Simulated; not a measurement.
# O6Ti2Hg2, LDA: a self-consistent calculation at fixed positions

Program: an electronic-structure code (development build), plane waves with its own PAW datasets. The cell is a slab in vacuum. It was generated, and needn't be a real material.

## Input

Lengths are in Å, energies in eV and positions fractional. Keys for the starting density, mixing and convergence are left out.

```yaml
crystal:
  lattice:
    - [5.325834, 0.0, 0.0]
    - [2.734176, 5.170701, 0.0]
    - [0.0, 0.0, 20.45740965]
  atoms:
    - { symbol: O, position: [0.440359, 0.639542, 0.53215829] }
    - { symbol: O, position: [0.023098, 0.498107, 0.52731458] }
    - { symbol: O, position: [0.635116, 0.072778, 0.53557743] }
    - { symbol: O, position: [0.737863, 0.317754, 0.41549738] }
    - { symbol: O, position: [0.266211, 0.107007, 0.42909041] }
    - { symbol: O, position: [0.124413, 0.711832, 0.43492411] }
    - { symbol: Ti, position: [0.653532, 0.7617, 0.58450263], spin: 1.0 }
    - { symbol: Ti, position: [0.361856, 0.395744, 0.47377594], spin: 1.0 }
    - { symbol: Hg, position: [0.03191, 0.036967, 0.53391043] }
    - { symbol: Hg, position: [0.688074, 0.683756, 0.42578884] }
kpoints:
  mp_grid: { grid: [4, 4, 1], shift: [0.0, 0.0, 0.0] }
magnetization:
  spin_polarized: true
scf:
  occupations: { method: fermi_dirac }
hamiltonian:
  pseudopotentials: { kind: paw }
  xc: lda
efield:
  axis: 3
  dipole_correction: true
basis:
  ecutwfc: 420
```

## Result

- Free energy: -35269.4735 eV per cell, -3526.9474 eV per atom (its zero depends on the PAW datasets)
- Energy extrapolated to zero smearing: -35269.3868 eV per cell
- Valence electrons: 100
- k-points at the start of the run: 10
- Spin: collinear
- Total spin moment of the cell: about -0.1 μB

Electrons near each atom are the smooth valence density's integral over a sphere (radii in Å: O 0.95, Ti 1.40, Hg 1.40). The spheres may overlap, only waves up to 11 Å⁻¹ are summed, and the values aren't ionic charges. The spin moments are the program's own, from other spheres that don't overlap.

| Atom | Electrons | Spin moment, μB |
|---|---|---|
| O 1 | 5.58 | -0.03 |
| O 2 | 5.51 | -0.05 |
| O 3 | 5.58 | -0.02 |
| O 4 | 5.41 | -0.32 |
| O 5 | 5.33 | -0.29 |
| O 6 | 5.48 | -0.13 |
| Ti 7 | 10.91 | 0.36 |
| Ti 8 | 11.46 | 0.04 |
| Hg 9 | 18.53 | 0.00 |
| Hg 10 | 18.49 | -0.03 |

Long-wave Fourier components of the smooth valence density, as its integral over the cell times exp(-iG·r), in electrons:

| h k l | d, Å | Re | Im |
|---|---|---|---|
| 0 0 1 | 20.457 | -92.3 | -5.24 |
| 0 0 2 | 10.229 | 71.7 | 8.54 |
| 0 0 3 | 6.819 | -43.9 | -8.45 |
| 0 1 0 | 5.171 | -0.78 | 13.7 |
| 0 0 4 | 5.114 | 15.8 | 4.60 |
| 0 1 1 | 5.013 | 0.12 | -4.19 |
| 0 1 -1 | 5.013 | 0.70 | -18.6 |
| 1 1 0 | 4.761 | -1.96 | -11.6 |
| 1 0 0 | 4.708 | -1.84 | 9.59 |
| 1 1 1 | 4.637 | -0.84 | 11.1 |
| 1 1 -1 | 4.637 | 2.00 | 7.80 |
| 0 1 2 | 4.615 | 0.64 | -7.72 |
| 0 1 -2 | 4.615 | 0.45 | 18.4 |
| 1 0 1 | 4.588 | 1.77 | -4.74 |

This state isn't known to be the ground state.
